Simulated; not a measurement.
# BeF, r2SCANh: a self-consistent calculation at fixed positions

Program: an electronic-structure code (development build), plane waves with its own PAW datasets. The system is an isolated atom, molecule or cluster in a periodic box.

## Input

Lengths are in Å, energies in eV and positions fractional. Keys for the starting density, mixing and convergence are left out.

```yaml
crystal:
  lattice:
    - [8.439065, 0.0, 0.0]
    - [0.0, 8.439065, 0.0]
    - [0.0, 0.0, 8.439065]
  atoms:
    - { symbol: Be, position: [0.5, 0.5, 0.42283384], spin: 0.5 }
    - { symbol: F, position: [0.5, 0.5, 0.57716616], spin: 0.5 }
kpoints:
  mp_grid: { grid: [1, 1, 1], shift: [0, 0, 0] }
magnetization:
  spin_polarized: true
scf:
  occupations: { method: fermi_dirac }
hamiltonian:
  pseudopotentials: { kind: paw }
  xc: r2scanh
basis:
  ecutwfc: 500
```

## Result

- Free energy: -901.6709 eV per cell, -450.8355 eV per atom (its zero depends on the PAW datasets)
- Valence electrons: 9
- k-points at the start of the run: 1
- Spin: collinear
- Total spin moment of the cell: about 1.0 μB

Electrons near each atom are the smooth valence density's integral over a sphere (radii in Å: Be 1.31, F 0.96). The spheres may overlap, only waves up to 11 Å⁻¹ are summed, and the values aren't ionic charges. The spin moments are the program's own, from other spheres that don't overlap.

| Atom | Electrons | Spin moment, μB |
|---|---|---|
| Be 1 | 3.92 | 0.06 |
| F 2 | 6.83 | 0.00 |

Long-wave Fourier components of the smooth valence density, as its integral over the cell times exp(-iG·r), in electrons:

| h k l | d, Å | Re | Im |
|---|---|---|---|
| 0 0 1 | 8.439 | -7.37 | 2.55 |
| 0 1 0 | 8.439 | -8.47 | 0.00 |
| 1 0 0 | 8.439 | -8.47 | 0.00 |
| 0 1 1 | 5.967 | 6.98 | -2.55 |
| 0 1 -1 | 5.967 | 6.98 | 2.55 |
| 1 0 1 | 5.967 | 6.98 | -2.55 |
| 1 0 -1 | 5.967 | 6.98 | 2.55 |
| 1 1 0 | 5.967 | 8.01 | 0.00 |
| 1 -1 0 | 5.967 | 8.01 | 0.00 |
| 1 1 1 | 4.872 | -6.64 | 2.53 |
| 1 1 -1 | 4.872 | -6.64 | -2.53 |
| 1 -1 1 | 4.872 | -6.64 | 2.53 |
| 1 -1 -1 | 4.872 | -6.64 | -2.53 |
| 0 0 2 | 4.220 | 3.89 | -4.59 |

This state isn't known to be the ground state.
